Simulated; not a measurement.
# F8Tl6C2, a composed functional: a self-consistent calculation at fixed positions

Program: an electronic-structure code (development build), plane waves with its own PAW datasets. The cell is a known structure type with other elements put in, then strained and with its atoms displaced. It was generated, and needn't be a real material.

## Input

Lengths are in Å, energies in eV and positions fractional. Keys for the starting density, mixing and convergence are left out.

```yaml
crystal:
  lattice:
    - [3.85153, 6.5149, 0.030441]
    - [-3.818199, 6.556965, 0.011498]
    - [0.015308, 0.019716, 6.160633]
  atoms:
    - { symbol: F, position: [0.683211, 0.501771, 0.254397] }
    - { symbol: F, position: [0.330091, 0.490942, 0.736198] }
    - { symbol: F, position: [0.816063, 0.177166, 0.238456] }
    - { symbol: F, position: [0.192848, 0.823134, 0.751751] }
    - { symbol: F, position: [0.013722, 0.29596, 0.240859] }
    - { symbol: F, position: [0.001131, 0.688508, 0.756495] }
    - { symbol: Tl, position: [0.245858, 0.91251, 0.250672] }
    - { symbol: Tl, position: [0.745355, 0.077257, 0.737812] }
    - { symbol: Tl, position: [0.842264, 0.745719, 0.246053] }
    - { symbol: Tl, position: [0.170577, 0.25144, 0.723596] }
    - { symbol: F, position: [0.490847, 0.999208, 0.001582] }
    - { symbol: F, position: [0.49666, 0.996258, 0.5083] }
    - { symbol: C, position: [0.834076, 0.327575, 0.237552] }
    - { symbol: C, position: [0.168515, 0.680457, 0.745594] }
    - { symbol: Tl, position: [0.406378, 0.337169, 0.23811] }
    - { symbol: Tl, position: [0.580926, 0.668493, 0.748129] }
kpoints:
  mp_grid: { grid: [3, 3, 3], shift: [0.0, 0.0, 0.0] }
magnetization:
  spin_polarized: false
scf:
  occupations: { method: fermi_dirac }
  lower_state_search: "off"
hamiltonian:
  pseudopotentials: { kind: paw }
  xc: { exchange: { rpw86: 0.74, pbe: 0.26 }, correlation: lyp }
basis:
  ecutwfc: 420
```

## Result

- Free energy: -75949.4158 eV per cell, -4746.8385 eV per atom (its zero depends on the PAW datasets)
- Energy extrapolated to zero smearing: -75949.2500 eV per cell
- Valence electrons: 142
- k-points at the start of the run: 14
- Spin: not polarised

Electrons near each atom are the smooth valence density's integral over a sphere (radii in Å: F 0.96, Tl 1.40, C 1.06). The spheres may overlap, only waves up to 11 Å⁻¹ are summed, and the values aren't ionic charges.

| Atom | Electrons |
|---|---|
| F 1 | 6.95 |
| F 2 | 6.84 |
| F 3 | 7.02 |
| F 4 | 7.06 |
| F 5 | 6.96 |
| F 6 | 6.98 |
| Tl 7 | 11.19 |
| Tl 8 | 11.18 |
| Tl 9 | 11.18 |
| Tl 10 | 11.18 |
| F 11 | 6.63 |
| F 12 | 6.64 |
| C 13 | 6.79 |
| C 14 | 6.65 |
| Tl 15 | 11.17 |
| Tl 16 | 11.18 |

Long-wave Fourier components of the smooth valence density, as its integral over the cell times exp(-iG·r), in electrons:

| h k l | d, Å | Re | Im |
|---|---|---|---|
| 0 1 0 | 6.624 | 6.39 | 0.57 |
| 1 0 0 | 6.607 | -5.42 | -2.28 |
| 1 1 0 | 6.536 | -4.67 | -0.05 |
| 0 0 1 | 6.160 | -1.08 | 0.14 |
| 1 0 1 | 4.523 | 14.2 | -1.54 |
| 0 1 -1 | 4.513 | 15.0 | 0.01 |
| 0 1 1 | 4.509 | -15.6 | 1.09 |
| 1 1 1 | 4.497 | -13.6 | -0.47 |
| 1 0 -1 | 4.489 | -14.0 | 3.85 |
| 1 1 -1 | 4.469 | 15.4 | 0.91 |
| 1 -1 0 | 3.835 | -2.01 | 0.02 |
| 1 2 0 | 3.793 | -3.62 | 0.39 |
| 2 1 0 | 3.784 | 3.20 | 0.80 |
| 0 2 0 | 3.312 | -10.4 | 0.61 |

This state isn't known to be the ground state.
